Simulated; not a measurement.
# Li4Co2Sn2S8, PBEsol: a self-consistent calculation at fixed positions

Program: an electronic-structure code (development build), plane waves with its own PAW datasets. The cell is disordered. It was generated, and needn't be a real material.

## Input

Lengths are in Å, energies in eV and positions fractional. Keys for the starting density, mixing and convergence are left out.

```yaml
crystal:
  lattice:
    - [7.754163, 0.720958, -0.983392]
    - [0.17634, 7.035778, 0.926423]
    - [-0.876381, 0.458445, 7.023685]
  atoms:
    - { symbol: Li, position: [0.445235, 0.072382, 0.009156] }
    - { symbol: Li, position: [0.825124, 0.247978, 0.473646] }
    - { symbol: Li, position: [0.942946, 0.208731, 0.928658] }
    - { symbol: Li, position: [0.683626, 0.841661, 0.8303] }
    - { symbol: Co, position: [0.136969, 0.945795, 0.694443] }
    - { symbol: Co, position: [0.391536, 0.638456, 0.636384] }
    - { symbol: Sn, position: [0.572697, 0.655248, 0.292865] }
    - { symbol: Sn, position: [0.009209, 0.563964, 0.287695] }
    - { symbol: S, position: [0.317448, 0.435339, 0.08499] }
    - { symbol: S, position: [0.000111, 0.604102, 0.833905] }
    - { symbol: S, position: [0.173116, 0.161999, 0.321467] }
    - { symbol: S, position: [0.655312, 0.376181, 0.056788] }
    - { symbol: S, position: [0.186717, 0.858888, 0.113855] }
    - { symbol: S, position: [0.527272, 0.044615, 0.426988] }
    - { symbol: S, position: [0.579199, 0.261838, 0.70315] }
    - { symbol: S, position: [0.179482, 0.339379, 0.696649] }
kpoints:
  mp_grid: { grid: [3, 3, 3], shift: [0.5, 0.5, 0.5] }
magnetization:
  spin_polarized: false
scf:
  occupations: { method: fermi_dirac }
  lower_state_search: "off"
hamiltonian:
  pseudopotentials: { kind: paw }
  xc: pbesol
basis:
  ecutwfc: 420
```

## Result

- Free energy: -29970.9046 eV per cell, -1873.1815 eV per atom (its zero depends on the PAW datasets)
- Energy extrapolated to zero smearing: -29970.5755 eV per cell
- Valence electrons: 122
- k-points at the start of the run: 14
- Spin: not polarised

Electrons near each atom are the smooth valence density's integral over a sphere (radii in Å: Li 1.40, Co 1.39, Sn 1.40, S 1.32). The spheres may overlap, only waves up to 11 Å⁻¹ are summed, and the values aren't ionic charges.

| Atom | Electrons |
|---|---|
| Li 1 | 2.46 |
| Li 2 | 2.43 |
| Li 3 | 2.41 |
| Li 4 | 2.32 |
| Co 5 | 15.88 |
| Co 6 | 15.84 |
| Sn 7 | 11.99 |
| Sn 8 | 11.97 |
| S 9 | 4.94 |
| S 10 | 4.98 |
| S 11 | 4.93 |
| S 12 | 5.03 |
| S 13 | 5.01 |
| S 14 | 4.98 |
| S 15 | 5.00 |
| S 16 | 4.99 |

Long-wave Fourier components of the smooth valence density, as its integral over the cell times exp(-iG·r), in electrons:

| h k l | d, Å | Re | Im |
|---|---|---|---|
| 1 0 0 | 7.531 | -3.57 | -24.1 |
| 0 1 0 | 6.888 | -13.7 | 14.6 |
| 0 0 1 | 6.714 | -12.8 | 5.50 |
| 1 0 -1 | 5.840 | -9.26 | 4.37 |
| 1 1 0 | 5.518 | 15.3 | -11.4 |
| 0 1 1 | 5.449 | -1.20 | 7.26 |
| 1 -1 0 | 4.737 | -0.29 | -2.73 |
| 1 -1 -1 | 4.628 | -1.48 | -13.5 |
| 1 0 1 | 4.459 | 20.5 | 8.17 |
| 0 1 -1 | 4.350 | -0.90 | -21.9 |
| 1 1 -1 | 4.298 | -2.44 | -16.2 |
| 1 1 1 | 4.228 | -9.07 | 30.8 |
| 2 0 0 | 3.765 | 15.1 | -18.9 |
| 2 0 -1 | 3.734 | -2.90 | 8.36 |

This state isn't known to be the ground state.
